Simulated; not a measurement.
# CePd3, PBE: a self-consistent calculation at fixed positions

Program: an electronic-structure code (development build), plane waves with its own PAW datasets. The cell is a crystal's, with a point defect. It was generated, and needn't be a real material.

## Input

Lengths are in Å, energies in eV and positions fractional. Keys for the starting density, mixing and convergence are left out.

```yaml
crystal:
  lattice:
    - [-0.015386, 4.109999, 0.034249]
    - [4.098117, -0.015386, 0.028787]
    - [2.01176, 2.012084, -4.134048]
  atoms:
    - { symbol: Ce, position: [0.946116, 0.986735, 0.022436] }
    - { symbol: Pd, position: [0.753597, 0.24755, 0.448325] }
    - { symbol: Pd, position: [0.251536, 0.738377, 0.444153] }
    - { symbol: Pd, position: [0.460213, 0.465716, 0.095275] }
kpoints:
  mp_grid: { grid: [5, 5, 4], shift: [0.5, 0.0, 0.0] }
magnetization:
  spin_polarized: false
scf:
  occupations: { method: fermi_dirac }
  lower_state_search: "off"
hamiltonian:
  pseudopotentials: { kind: paw }
  xc: pbe
basis:
  ecutwfc: 420
```

## Result

- Free energy: -27495.1315 eV per cell, -6873.7829 eV per atom (its zero depends on the PAW datasets)
- Energy extrapolated to zero smearing: -27495.0601 eV per cell
- Valence electrons: 66
- k-points at the start of the run: 51
- Spin: not polarised

Electrons near each atom are the smooth valence density's integral over a sphere (radii in Å: Ce 1.40, Pd 1.40). The spheres may overlap, only waves up to 11 Å⁻¹ are summed, and the values aren't ionic charges.

| Atom | Electrons |
|---|---|
| Ce 1 | 9.63 |
| Pd 2 | 17.55 |
| Pd 3 | 17.59 |
| Pd 4 | 17.70 |

Long-wave Fourier components of the smooth valence density, as its integral over the cell times exp(-iG·r), in electrons:

| h k l | d, Å | Re | Im |
|---|---|---|---|
| 0 0 1 | 4.165 | -8.13 | -18.5 |
| 1 0 0 | 3.710 | -6.98 | -1.20 |
| 0 1 0 | 3.698 | -7.69 | -2.33 |
| 1 0 1 | 3.661 | -7.02 | 5.57 |
| 0 1 1 | 3.656 | -5.23 | 5.01 |
| 1 -1 0 | 2.913 | -7.10 | 2.88 |
| 1 1 1 | 2.891 | -5.74 | -8.41 |
| 1 1 0 | 2.399 | 29.7 | 5.82 |
| 1 -1 -1 | 2.389 | 27.3 | -0.71 |
| 1 -1 1 | 2.385 | 28.5 | 0.49 |
| 1 1 2 | 2.351 | 23.3 | 6.12 |
| 1 0 -1 | 2.319 | -3.62 | -5.58 |
| 0 1 -1 | 2.314 | -3.44 | -6.01 |
| 0 1 2 | 2.284 | -3.28 | 6.23 |

This state isn't known to be the ground state.
